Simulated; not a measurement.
# Er2Cl2O4H4, PBE: a self-consistent calculation at fixed positions

Program: an electronic-structure code (development build), plane waves with its own PAW datasets. The cell matches entry 4315696 of the Crystallography Open Database, at 1.009 times its volume per atom.

## Input

Lengths are in Å, energies in eV and positions fractional. Keys for the starting density, mixing and convergence are left out.

```yaml
crystal:
  lattice:
    - [6.25847, 0.0, 0.0]
    - [0.0, 3.619761, 0.0]
    - [-1.86125, 0.0, 6.374491]
  atoms:
    - { symbol: Er, position: [0.28392, 0.25, 0.11139] }
    - { symbol: Er, position: [0.71608, 0.75, 0.88861] }
    - { symbol: Cl, position: [0.2312, 0.75, 0.4264] }
    - { symbol: Cl, position: [0.7688, 0.25, 0.5736] }
    - { symbol: O, position: [0.1063, 0.75, 0.9087] }
    - { symbol: O, position: [0.8937, 0.25, 0.0913] }
    - { symbol: H, position: [0.1304, 0.75, 0.7686] }
    - { symbol: H, position: [0.8696, 0.25, 0.2314] }
    - { symbol: O, position: [0.5479, 0.75, 0.1612] }
    - { symbol: O, position: [0.4521, 0.25, 0.8388] }
    - { symbol: H, position: [0.6557, 0.75, 0.301] }
    - { symbol: H, position: [0.3443, 0.25, 0.699] }
kpoints:
  mp_grid: { grid: [3, 5, 3], shift: [0.5, 0.0, 0.0] }
magnetization:
  spin_polarized: false
scf:
  occupations: { method: fermi_dirac }
  lower_state_search: "off"
hamiltonian:
  pseudopotentials: { kind: paw }
  xc: pbe
basis:
  ecutwfc: 420
```

## Result

- Free energy: -28676.4740 eV per cell, -2389.7062 eV per atom (its zero depends on the PAW datasets)
- Energy extrapolated to zero smearing: -28675.8314 eV per cell
- Valence electrons: 86
- k-points at the start of the run: 15
- Spin: not polarised

Electrons near each atom are the smooth valence density's integral over a sphere (radii in Å: Er 1.40, Cl 1.28, O 0.95, H 0.66). The spheres may overlap, only waves up to 11 Å⁻¹ are summed, and the values aren't ionic charges.

| Atom | Electrons |
|---|---|
| Er 1 | 19.89 |
| Er 2 | 19.89 |
| Cl 3 | 6.23 |
| Cl 4 | 6.23 |
| O 5 | 5.85 |
| O 6 | 5.85 |
| H 7 | 1.01 |
| H 8 | 1.01 |
| O 9 | 5.85 |
| O 10 | 5.85 |
| H 11 | 1.01 |
| H 12 | 1.01 |

Long-wave Fourier components of the smooth valence density, as its integral over the cell times exp(-iG·r), in electrons:

| h k l | d, Å | Re | Im |
|---|---|---|---|
| 0 0 1 | 6.375 | 34.2 | 0.00 |
| 1 0 0 | 6.008 | -8.44 | 0.00 |
| 1 0 -1 | 5.152 | 14.4 | 0.00 |
| 1 0 1 | 3.865 | -21.6 | 0.00 |
| 1 0 -2 | 3.213 | 21.5 | 0.00 |
| 0 0 2 | 3.187 | 7.62 | 0.00 |
| 0 1 1 | 3.148 | -12.9 | 0.00 |
| 0 1 -1 | 3.148 | 12.9 | 0.00 |
| 1 1 0 | 3.100 | -18.6 | 0.00 |
| 1 -1 0 | 3.100 | 18.6 | 0.00 |
| 2 0 -1 | 3.069 | -15.8 | 0.00 |
| 2 0 0 | 3.004 | -24.0 | 0.00 |
| 1 1 -1 | 2.962 | -15.9 | 0.00 |
| 1 -1 -1 | 2.962 | 15.9 | 0.00 |

This state isn't known to be the ground state.
